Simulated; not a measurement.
# CaAu2Sn2, RPBE: a self-consistent calculation at fixed positions

Program: an electronic-structure code (development build), plane waves with its own PAW datasets. The cell is a known structure type with other elements put in, then strained and with its atoms displaced. It was generated, and needn't be a real material.

## Input

Lengths are in Å, energies in eV and positions fractional. Keys for the starting density, mixing and convergence are left out.

```yaml
crystal:
  lattice:
    - [-0.001608, 4.752873, 0.032969]
    - [4.661677, -0.001608, -0.014388]
    - [2.346648, 2.337565, -5.467987]
  atoms:
    - { symbol: Ca, position: [0.025794, 0.965132, 0.053365] }
    - { symbol: Au, position: [0.694384, 0.242329, 0.57348] }
    - { symbol: Au, position: [0.211071, 0.831792, 0.458532] }
    - { symbol: Sn, position: [0.355177, 0.316754, 0.240976] }
    - { symbol: Sn, position: [0.650236, 0.567115, 0.821846] }
kpoints:
  mp_grid: { grid: [4, 4, 4], shift: [0.0, 0.0, 0.0] }
magnetization:
  spin_polarized: false
scf:
  occupations: { method: tetrahedron }
  lower_state_search: "off"
hamiltonian:
  pseudopotentials: { kind: paw }
  xc: rpbe
basis:
  ecutwfc: 420
```

## Result

- Free energy: -40211.4356 eV per cell, -8042.2871 eV per atom (its zero depends on the PAW datasets)
- Valence electrons: 76
- k-points at the start of the run: 36
- Spin: not polarised

Electrons near each atom are the smooth valence density's integral over a sphere (radii in Å: Ca 1.40, Au 1.40, Sn 1.40). The spheres may overlap, only waves up to 11 Å⁻¹ are summed, and the values aren't ionic charges.

| Atom | Electrons |
|---|---|
| Ca 1 | 8.39 |
| Au 2 | 17.85 |
| Au 3 | 18.24 |
| Sn 4 | 13.06 |
| Sn 5 | 12.59 |

Long-wave Fourier components of the smooth valence density, as its integral over the cell times exp(-iG·r), in electrons:

| h k l | d, Å | Re | Im |
|---|---|---|---|
| 0 0 1 | 5.477 | -17.1 | -0.72 |
| 1 0 0 | 4.382 | -7.15 | -1.42 |
| 1 0 1 | 4.338 | -21.6 | -1.12 |
| 0 1 1 | 4.299 | -8.43 | -4.60 |
| 0 1 0 | 4.280 | 1.20 | -5.63 |
| 1 -1 0 | 3.329 | 0.45 | -21.4 |
| 1 1 1 | 3.327 | -3.57 | 1.73 |
| 1 0 -1 | 2.915 | 23.6 | 6.28 |
| 0 1 2 | 2.883 | 0.21 | 1.60 |
| 1 0 2 | 2.876 | 19.5 | -3.42 |
| 0 1 -1 | 2.866 | -2.25 | 8.85 |
| 1 -1 -1 | 2.863 | 25.0 | 12.6 |
| 1 1 0 | 2.850 | 24.3 | 0.82 |
| 1 1 2 | 2.837 | 34.1 | -6.36 |

This state isn't known to be the ground state.
